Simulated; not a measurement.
# S4Nb2Na2, r2SCAN: a self-consistent calculation at fixed positions

Program: an electronic-structure code (development build), plane waves with its own PAW datasets. The cell is a slab in vacuum. It was generated, and needn't be a real material.

## Input

Lengths are in Å, energies in eV and positions fractional. Keys for the starting density, mixing and convergence are left out.

```yaml
crystal:
  lattice:
    - [14.530903, 0.0, 0.0]
    - [-0.136751, -3.391684, 0.0]
    - [0.0, 0.0, 19.00404007]
  atoms:
    - { symbol: S, position: [0.131696, 0.759321, 0.55272669] }
    - { symbol: S, position: [0.656595, 0.746478, 0.44727332] }
    - { symbol: S, position: [0.362233, 0.710855, 0.55142097] }
    - { symbol: S, position: [0.848731, 0.780537, 0.45586678] }
    - { symbol: Nb, position: [0.24367, 0.250568, 0.50314599] }
    - { symbol: Nb, position: [0.760901, 0.253764, 0.5096024] }
    - { symbol: Na, position: [0.001451, 0.268253, 0.5034634] }
    - { symbol: Na, position: [0.504002, 0.242254, 0.50855164] }
kpoints:
  mp_grid: { grid: [2, 5, 1], shift: [0.5, 0.5, 0.0] }
magnetization:
  spin_polarized: false
scf:
  occupations: { method: methfessel_paxton, width: 0.1249 }
  lower_state_search: "off"
hamiltonian:
  pseudopotentials: { kind: paw }
  xc: r2scan
efield:
  axis: 3
  dipole_correction: true
basis:
  ecutwfc: 500
```

## Result

- Free energy: -15730.8474 eV per cell, -1966.3559 eV per atom (its zero depends on the PAW datasets)
- Energy extrapolated to zero smearing: -15730.8472 eV per cell
- Valence electrons: 68
- k-points at the start of the run: 5
- Spin: not polarised

Electrons near each atom are the smooth valence density's integral over a sphere (radii in Å: S 1.32, Nb 1.40, Na 1.40). The spheres may overlap, only waves up to 11 Å⁻¹ are summed, and the values aren't ionic charges.

| Atom | Electrons |
|---|---|
| S 1 | 5.35 |
| S 2 | 5.27 |
| S 3 | 5.31 |
| S 4 | 5.48 |
| Nb 5 | 11.06 |
| Nb 6 | 11.31 |
| Na 7 | 8.28 |
| Na 8 | 8.21 |

Long-wave Fourier components of the smooth valence density, as its integral over the cell times exp(-iG·r), in electrons:

| h k l | d, Å | Re | Im |
|---|---|---|---|
| 0 0 1 | 19.004 | -65.5 | 1.93 |
| 1 0 0 | 14.519 | 1.67 | 0.96 |
| 1 0 1 | 11.537 | 3.54 | -0.95 |
| 1 0 -1 | 11.537 | -6.88 | -0.96 |
| 0 0 2 | 9.502 | 58.8 | -3.61 |
| 1 0 2 | 7.951 | -7.56 | 0.98 |
| 1 0 -2 | 7.951 | 10.9 | 0.85 |
| 2 0 0 | 7.260 | -11.1 | 0.12 |
| 2 0 1 | 6.782 | 10.2 | 0.27 |
| 2 0 -1 | 6.782 | 10.7 | -0.69 |
| 0 0 3 | 6.335 | -49.5 | 4.86 |
| 1 0 3 | 5.806 | 9.65 | -1.10 |
| 1 0 -3 | 5.806 | -13.0 | -0.59 |
| 2 0 2 | 5.769 | -8.32 | -0.44 |

This state isn't known to be the ground state.
